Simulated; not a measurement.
# N4B4, BLYP: a self-consistent calculation at fixed positions

Program: an electronic-structure code (development build), plane waves with its own PAW datasets. The cell is a slab in vacuum. It was generated, and needn't be a real material.

## Input

Lengths are in Å, energies in eV and positions fractional. Keys for the starting density, mixing and convergence are left out.

```yaml
crystal:
  lattice:
    - [2.519584, 0.0, 0.0]
    - [0.169191, -6.647698, 0.0]
    - [0.0, 0.0, 16.391262]
  atoms:
    - { symbol: "N", position: [0.345839, 0.006183, 0.109085] }
    - { symbol: "N", position: [0.871876, 0.997533, 0.25383] }
    - { symbol: "N", position: [0.414426, 0.491189, 0.12661] }
    - { symbol: "N", position: [0.963143, 0.488206, 0.24583] }
    - { symbol: B, position: [0.413475, 0.002378, 0.02092] }
    - { symbol: B, position: [0.862341, 0.008418, 0.152787] }
    - { symbol: B, position: [0.905744, 0.994725, 0.065193] }
    - { symbol: B, position: [0.402888, 0.9931, 0.202183] }
kpoints:
  mp_grid: { grid: [7, 3, 1], shift: [0.0, 0.0, 0.0] }
magnetization:
  spin_polarized: false
scf:
  occupations: { method: fermi_dirac, width: 0.126 }
  lower_state_search: "off"
hamiltonian:
  pseudopotentials: { kind: paw }
  xc: blyp
basis:
  ecutwfc: 420
```

## Result

- Free energy: -2141.3297 eV per cell, -267.6662 eV per atom (its zero depends on the PAW datasets)
- Energy extrapolated to zero smearing: -2141.1446 eV per cell
- Valence electrons: 32
- k-points at the start of the run: 11
- Spin: not polarised

Electrons near each atom are the smooth valence density's integral over a sphere (radii in Å: N 1.02, B 1.15). The spheres may overlap, only waves up to 11 Å⁻¹ are summed, and the values aren't ionic charges.

| Atom | Electrons |
|---|---|
| N 1 | 6.14 |
| N 2 | 5.02 |
| N 3 | 4.08 |
| N 4 | 4.05 |
| B 5 | 3.98 |
| B 6 | 5.39 |
| B 7 | 5.42 |
| B 8 | 4.73 |

Long-wave Fourier components of the smooth valence density, as its integral over the cell times exp(-iG·r), in electrons:

| h k l | d, Å | Re | Im |
|---|---|---|---|
| 0 0 1 | 16.391 | 15.3 | -23.2 |
| 0 0 2 | 8.196 | -7.20 | -15.9 |
| 0 1 0 | 6.648 | 9.90 | -0.66 |
| 0 1 1 | 6.160 | 6.30 | -5.44 |
| 0 1 -1 | 6.160 | 7.36 | 4.82 |
| 0 0 3 | 5.464 | -6.10 | -0.38 |
| 0 1 2 | 5.163 | 1.69 | -4.75 |
| 0 1 -2 | 5.163 | 2.55 | 5.19 |
| 0 1 3 | 4.221 | 0.82 | -2.38 |
| 0 1 -3 | 4.221 | 0.97 | 3.00 |
| 0 0 4 | 4.098 | 1.22 | -1.43 |
| 0 1 4 | 3.488 | 1.14 | -2.15 |
| 0 1 -4 | 3.488 | 1.08 | 2.55 |
| 0 2 0 | 3.324 | 20.1 | 0.75 |

This state isn't known to be the ground state.
